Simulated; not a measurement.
# PbBr2, PBE: a self-consistent calculation at fixed positions

Program: an electronic-structure code (development build), plane waves with its own PAW datasets. The cell is disordered. It was generated, and needn't be a real material.

## Input

Lengths are in Å, energies in eV and positions fractional. Keys for the starting density, mixing and convergence are left out.

```yaml
crystal:
  lattice:
    - [4.63645, 0.572658, -0.896699]
    - [0.65999, 4.970098, 0.294528]
    - [-0.582792, -0.37625, 4.480552]
  atoms:
    - { symbol: Pb, position: [0.158064, 0.982169, 0.277286] }
    - { symbol: Br, position: [0.503499, 0.411034, 0.025001] }
    - { symbol: Br, position: [0.842896, 0.643889, 0.647689] }
kpoints:
  mp_grid: { grid: [4, 4, 4], shift: [0.5, 0.0, 0.5] }
magnetization:
  spin_polarized: false
scf:
  occupations: { method: fermi_dirac }
  lower_state_search: "off"
hamiltonian:
  pseudopotentials: { kind: paw }
  xc: pbe
basis:
  ecutwfc: 420
```

## Result

- Free energy: -17474.1743 eV per cell, -5824.7248 eV per atom (its zero depends on the PAW datasets)
- Energy extrapolated to zero smearing: -17474.1739 eV per cell
- Valence electrons: 28
- k-points at the start of the run: 32
- Spin: not polarised

Electrons near each atom are the smooth valence density's integral over a sphere (radii in Å: Pb 1.40, Br 1.40). The spheres may overlap, only waves up to 11 Å⁻¹ are summed, and the values aren't ionic charges.

| Atom | Electrons |
|---|---|
| Pb 1 | 11.69 |
| Br 2 | 6.03 |
| Br 3 | 6.01 |

Long-wave Fourier components of the smooth valence density, as the integral over the cell of the density times exp(-iG·r), in electrons:

| h k l | d, Å | Re | Im |
|---|---|---|---|
| 0 1 0 | 4.877 | 2.98 | 2.46 |
| 1 0 0 | 4.378 | 3.26 | -4.23 |
| 0 0 1 | 4.290 | 0.11 | -6.71 |
| 1 1 0 | 3.723 | 5.11 | -5.06 |
| 1 0 -1 | 3.719 | 3.94 | 1.80 |
| 0 1 1 | 3.283 | -4.46 | -12.6 |
| 1 1 -1 | 3.229 | 9.45 | 10.9 |
| 0 1 -1 | 3.162 | -1.38 | 5.42 |
| 1 -1 0 | 2.932 | 6.41 | -10.6 |
| 1 -1 -1 | 2.744 | 5.36 | 3.76 |
| 1 0 1 | 2.666 | -10.4 | -2.33 |
| 1 1 1 | 2.523 | -2.35 | -3.77 |
| 0 2 0 | 2.438 | 5.95 | 1.24 |
| 1 2 0 | 2.382 | 4.44 | -6.56 |

This state isn't known to be the ground state.
